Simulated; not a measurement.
# H4S4Li4, r2SCAN: a self-consistent calculation at fixed positions

Program: an electronic-structure code (development build), plane waves with its own PAW datasets. The cell matches entry 1532755 of the Crystallography Open Database, at 1.042 times its volume per atom.

## Input

Lengths are in Å, energies in eV and positions fractional. Keys for the starting density, mixing and convergence are left out.

```yaml
crystal:
  lattice:
    - [6.234448, 0.0, 0.0]
    - [0.0, 3.9925, 0.0]
    - [0.0, 0.0, 7.942205]
  atoms:
    - { symbol: H, position: [0.0, 0.98587, 0.43394] }
    - { symbol: H, position: [0.0, 0.01413, 0.93394] }
    - { symbol: H, position: [0.5, 0.12447, 0.99964] }
    - { symbol: H, position: [0.5, 0.87553, 0.49964] }
    - { symbol: S, position: [0.5, 0.46666, 0.99982] }
    - { symbol: S, position: [0.5, 0.53334, 0.49982] }
    - { symbol: S, position: [0.0, 0.99758, 0.26209] }
    - { symbol: S, position: [0.0, 0.00242, 0.76209] }
    - { symbol: Li, position: [0.25018, 0.5005, 0.74856] }
    - { symbol: Li, position: [0.74982, 0.4995, 0.24856] }
    - { symbol: Li, position: [0.74982, 0.5005, 0.74856] }
    - { symbol: Li, position: [0.25018, 0.4995, 0.24856] }
kpoints:
  mp_grid: { grid: [3, 5, 3], shift: [0.5, 0.0, 0.0] }
magnetization:
  spin_polarized: false
scf:
  occupations: { method: gaussian, width: 0.0171 }
  lower_state_search: "off"
hamiltonian:
  pseudopotentials: { kind: paw }
  xc: r2scan
basis:
  ecutwfc: 500
```

## Result

- Free energy: -4517.9685 eV per cell, -376.4974 eV per atom (its zero depends on the PAW datasets)
- Energy extrapolated to zero smearing: -4517.9685 eV per cell
- Valence electrons: 40
- k-points at the start of the run: 12
- Spin: not polarised

Electrons near each atom are the smooth valence density's integral over a sphere (radii in Å: H 0.66, S 1.32, Li 1.40). The spheres may overlap, only waves up to 11 Å⁻¹ are summed, and the values aren't ionic charges.

| Atom | Electrons |
|---|---|
| H 1 | 0.73 |
| H 2 | 0.73 |
| H 3 | 0.73 |
| H 4 | 0.73 |
| S 5 | 5.52 |
| S 6 | 5.52 |
| S 7 | 5.52 |
| S 8 | 5.52 |
| Li 9 | 2.68 |
| Li 10 | 2.68 |
| Li 11 | 2.68 |
| Li 12 | 2.68 |

Long-wave Fourier components of the smooth valence density, as its integral over the cell times exp(-iG·r), in electrons:

| h k l | d, Å | Re | Im |
|---|---|---|---|
| 0 1 0 | 3.993 | -6.07 | 0.00 |
| 0 0 2 | 3.971 | -6.19 | 2.19 |
| 0 1 1 | 3.567 | 0.14 | -2.59 |
| 0 1 -1 | 3.567 | -0.14 | -2.59 |
| 1 1 0 | 3.362 | 13.0 | 0.00 |
| 1 -1 0 | 3.362 | 13.0 | 0.00 |
| 1 0 2 | 3.349 | -13.1 | 2.00 |
| 1 0 -2 | 3.349 | -13.1 | -2.00 |
| 2 0 0 | 3.117 | 5.92 | 0.00 |
| 1 1 1 | 3.096 | 0.13 | 2.05 |
| 1 1 -1 | 3.096 | -0.13 | 2.05 |
| 1 -1 1 | 3.096 | -0.13 | -2.05 |
| 1 -1 -1 | 3.096 | 0.13 | -2.05 |
| 0 1 2 | 2.816 | -0.77 | 1.78 |

This state isn't known to be the ground state.
